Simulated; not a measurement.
# Cl8InI3, a composed functional: a self-consistent calculation at fixed positions

Program: an electronic-structure code (development build), plane waves with its own PAW datasets. The cell is a known structure type with other elements put in, then strained and with its atoms displaced. It was generated, and needn't be a real material.

## Input

Lengths are in Å, energies in eV and positions fractional. Keys for the starting density, mixing and convergence are left out.

```yaml
crystal:
  lattice:
    - [7.239017, -0.165827, 0.078477]
    - [0.89889, 6.967275, 0.091893]
    - [1.076577, 0.145119, 7.857693]
  atoms:
    - { symbol: Cl, position: [0.523771, 0.243118, 0.897299] }
    - { symbol: Cl, position: [0.488413, 0.763521, 0.063716] }
    - { symbol: Cl, position: [0.81977, 0.233321, 0.46898] }
    - { symbol: Cl, position: [0.153543, 0.788876, 0.514343] }
    - { symbol: Cl, position: [0.682172, 0.703839, 0.391552] }
    - { symbol: Cl, position: [0.26626, 0.253303, 0.592232] }
    - { symbol: In, position: [0.982432, 0.472733, 0.513117] }
    - { symbol: I, position: [0.018974, 0.960406, 0.995804] }
    - { symbol: I, position: [0.626524, 0.253845, 0.179427] }
    - { symbol: I, position: [0.371423, 0.750072, 0.815398] }
    - { symbol: Cl, position: [0.096853, 0.496654, 0.195073] }
    - { symbol: Cl, position: [0.886601, 0.526666, 0.763898] }
kpoints:
  mp_grid: { grid: [3, 3, 3], shift: [0.5, 0.5, 0.5] }
magnetization:
  spin_polarized: false
scf:
  occupations: { method: fermi_dirac }
  lower_state_search: "off"
hamiltonian:
  pseudopotentials: { kind: paw }
  xc: { exchange: { slater: 0.86, b88: 0.14 }, correlation: lda }
basis:
  ecutwfc: 420
```

## Result

- Free energy: -36073.2452 eV per cell, -3006.1038 eV per atom (its zero depends on the PAW datasets)
- Energy extrapolated to zero smearing: -36073.0093 eV per cell
- Valence electrons: 120
- k-points at the start of the run: 14
- Spin: not polarised

Electrons near each atom are the smooth valence density's integral over a sphere (radii in Å: Cl 1.28, In 1.40, I 1.40). The spheres may overlap, only waves up to 11 Å⁻¹ are summed, and the values aren't ionic charges.

| Atom | Electrons |
|---|---|
| Cl 1 | 6.05 |
| Cl 2 | 6.17 |
| Cl 3 | 6.24 |
| Cl 4 | 6.05 |
| Cl 5 | 6.02 |
| Cl 6 | 6.07 |
| In 7 | 11.93 |
| I 8 | 14.84 |
| I 9 | 14.82 |
| I 10 | 14.91 |
| Cl 11 | 6.06 |
| Cl 12 | 6.40 |

Long-wave Fourier components of the smooth valence density, as its integral over the cell times exp(-iG·r), in electrons:

| h k l | d, Å | Re | Im |
|---|---|---|---|
| 0 0 1 | 7.843 | 7.24 | 2.04 |
| 1 0 0 | 7.128 | 6.04 | 0.27 |
| 0 1 0 | 6.983 | -8.17 | 2.21 |
| 1 0 1 | 5.692 | 3.11 | -1.75 |
| 0 1 1 | 5.305 | 5.52 | 6.51 |
| 1 1 0 | 5.256 | 15.5 | -3.84 |
| 0 1 -1 | 5.130 | 36.5 | 5.39 |
| 1 0 -1 | 4.938 | -32.5 | -3.60 |
| 1 -1 0 | 4.757 | -23.2 | -6.54 |
| 1 1 1 | 4.655 | 40.5 | 5.43 |
| 1 -1 1 | 4.203 | 6.80 | -3.64 |
| 1 1 -1 | 4.125 | 12.1 | 7.60 |
| 1 -1 -1 | 3.944 | 13.1 | -2.82 |
| 0 0 2 | 3.921 | 13.2 | -1.18 |

This state isn't known to be the ground state.
